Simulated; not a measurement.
# Al2Fe4O8, PBE +U: a self-consistent calculation at fixed positions

Program: an electronic-structure code (development build), plane waves with its own PAW datasets. The cell is a known structure type with other elements put in, at an estimated volume. It was generated, and needn't be a real material.

## Input

Lengths are in Å, energies in eV and positions fractional. Keys for the starting density, mixing and convergence are left out.

```yaml
crystal:
  lattice:
    - [0.0, 4.07247952, 4.07247952]
    - [4.07247952, 0.0, 4.07247952]
    - [4.07247952, 4.07247952, 0.0]
  atoms:
    - { symbol: Al, position: [0.0, 0.0, 0.0], spin: 0.0 }
    - { symbol: Al, position: [0.25, 0.25, 0.25], spin: 0.0 }
    - { symbol: Fe, position: [0.625, 0.625, 0.625], spin: 4.0 }
    - { symbol: Fe, position: [0.125, 0.625, 0.625], spin: 4.0 }
    - { symbol: Fe, position: [0.625, 0.625, 0.125], spin: -4.0 }
    - { symbol: Fe, position: [0.625, 0.125, 0.625], spin: -4.0 }
    - { symbol: O, position: [0.376, 0.376, 0.376], spin: 0.0 }
    - { symbol: O, position: [0.378, 0.874, 0.874], spin: 0.0 }
    - { symbol: O, position: [0.376, 0.376, 0.872], spin: 0.0 }
    - { symbol: O, position: [0.874, 0.378, 0.874], spin: 0.0 }
    - { symbol: O, position: [0.872, 0.376, 0.376], spin: 0.0 }
    - { symbol: O, position: [0.874, 0.874, 0.874], spin: 0.0 }
    - { symbol: O, position: [0.376, 0.872, 0.376], spin: 0.0 }
    - { symbol: O, position: [0.874, 0.874, 0.378], spin: 0.0 }
kpoints:
  mp_grid: { grid: [4, 4, 4], shift: [0.0, 0.0, 0.0] }
magnetization:
  spin_polarized: true
scf:
  occupations: { method: fermi_dirac }
hamiltonian:
  pseudopotentials: { kind: paw }
  xc: pbe
  hubbard:
    projectors: all-electron-ortho-atomic
    sites: [{ species: Fe, l: d, u_eff: 4.95 }]
basis:
  ecutwfc: 420
```

## Result

- Free energy: -23533.2813 eV per cell, -1680.9487 eV per atom (its zero depends on the PAW datasets)
- Energy extrapolated to zero smearing: -23533.2797 eV per cell
- Valence electrons: 118
- k-points at the start of the run: 36 (the crystal's symmetry wasn't imposed)
- Spin: collinear
- Total spin moment of the cell: about 0.0 μB

Electrons near each atom are the smooth valence density's integral over a sphere (radii in Å: Al 1.40, Fe 1.40, O 0.95). The spheres may overlap, only waves up to 11 Å⁻¹ are summed, and the values aren't ionic charges. The spin moments are the program's own, from other spheres that don't overlap.

| Atom | Electrons | Spin moment, μB |
|---|---|---|
| Al 1 | 4.22 | 0.00 |
| Al 2 | 4.22 | 0.00 |
| Fe 3 | 16.05 | 3.39 |
| Fe 4 | 15.80 | 3.94 |
| Fe 5 | 15.80 | -3.94 |
| Fe 6 | 16.05 | -3.39 |
| O 7 | 5.85 | -0.03 |
| O 8 | 5.86 | -0.09 |
| O 9 | 5.86 | 0.09 |
| O 10 | 5.85 | 0.03 |
| O 11 | 5.86 | -0.09 |
| O 12 | 5.85 | -0.03 |
| O 13 | 5.85 | 0.03 |
| O 14 | 5.86 | 0.09 |

Long-wave Fourier components of the smooth valence density, as its integral over the cell times exp(-iG·r), in electrons:

| h k l | d, Å | Re | Im |
|---|---|---|---|
| 0 0 1 | 4.702 | -18.1 | 18.1 |
| 0 1 0 | 4.702 | -17.9 | 17.9 |
| 1 0 0 | 4.702 | -18.1 | 18.1 |
| 1 1 1 | 4.702 | -17.9 | -17.9 |
| 1 0 1 | 4.072 | 0.00 | -0.51 |
| 0 1 -1 | 2.880 | 0.71 | 0.00 |
| 1 0 -1 | 2.880 | 1.21 | 0.00 |
| 1 1 2 | 2.880 | 0.76 | 0.00 |
| 1 2 1 | 2.880 | 0.39 | 0.00 |
| 1 -1 0 | 2.880 | 0.76 | 0.00 |
| 2 1 1 | 2.880 | 0.71 | 0.00 |
| 0 1 2 | 2.456 | 14.0 | 14.0 |
| 0 2 1 | 2.456 | 14.3 | 14.3 |
| 1 0 2 | 2.456 | 14.3 | 14.3 |

This state isn't known to be the ground state.
